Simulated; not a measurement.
# Al2HgSe4, PBE with spin-orbit coupling: a self-consistent calculation at fixed positions

Program: an electronic-structure code (development build), plane waves with its own PAW datasets. The cell is strained, with displaced atoms. It was generated, and needn't be a real material.

## Input

Lengths are in Å, energies in eV and positions fractional. Keys for the starting density, mixing and convergence are left out.

```yaml
crystal:
  lattice:
    - [-0.159498, 5.488044, 0.004671]
    - [5.552435, -0.159498, 0.0439]
    - [2.655168, 2.659879, -5.362425]
  atoms:
    - { symbol: Al, position: [0.753901, 0.258017, 0.511863] }
    - { symbol: Hg, position: [0.949717, 0.985303, 0.030997] }
    - { symbol: Se, position: [0.388814, 0.414428, 0.723996] }
    - { symbol: Se, position: [0.624253, 0.147265, 0.282495] }
    - { symbol: Se, position: [0.91843, 0.87727, 0.684365] }
    - { symbol: Se, position: [0.225275, 0.659674, 0.236265] }
    - { symbol: Al, position: [0.537323, 0.562615, 0.958619] }
kpoints:
  mp_grid: { grid: [4, 4, 4], shift: [0.5, 0.0, 0.5] }
magnetization:
  noncollinear: true
  spin_orbit: true
scf:
  occupations: { method: fermi_dirac }
hamiltonian:
  pseudopotentials: { kind: paw_fr }
  xc: pbe
basis:
  ecutwfc: 420
```

## Result

- Free energy: -36809.2093 eV per cell, -5258.4585 eV per atom (its zero depends on the PAW datasets)
- Energy extrapolated to zero smearing: -36809.2093 eV per cell
- Valence electrons: 90
- k-points at the start of the run: 32
- Spin: spinor wavefunctions, with every site's spin moment under 0.01 μB

Electrons near each atom are the smooth valence density's integral over a sphere (radii in Å: Al 1.40, Hg 1.40, Se 1.40). The spheres may overlap, only waves up to 11 Å⁻¹ are summed, and the values aren't ionic charges.

| Atom | Electrons |
|---|---|
| Al 1 | 2.41 |
| Hg 2 | 18.69 |
| Se 3 | 15.15 |
| Se 4 | 15.30 |
| Se 5 | 15.23 |
| Se 6 | 15.11 |
| Al 7 | 2.53 |

Long-wave Fourier components of the smooth valence density, as its integral over the cell times exp(-iG·r), in electrons:

| h k l | d, Å | Re | Im |
|---|---|---|---|
| 0 0 1 | 5.386 | 7.09 | -3.79 |
| 0 1 0 | 4.962 | 13.9 | 3.76 |
| 0 1 1 | 4.899 | 9.68 | -2.77 |
| 1 0 0 | 4.890 | 7.96 | 0.94 |
| 1 0 1 | 4.881 | 12.2 | 3.99 |
| 1 -1 0 | 4.016 | 15.3 | 5.59 |
| 1 1 1 | 3.790 | 10.3 | -9.24 |
| 1 -1 1 | 3.234 | 13.4 | 45.1 |
| 1 -1 -1 | 3.205 | 4.53 | -35.7 |
| 1 1 0 | 3.118 | 29.5 | 44.5 |
| 1 1 2 | 3.082 | 6.66 | -38.7 |
| 0 1 -1 | 3.036 | 9.06 | 7.39 |
| 1 0 -1 | 3.007 | 11.1 | -3.95 |
| 1 0 2 | 3.000 | 15.7 | -1.81 |

This state isn't known to be the ground state.
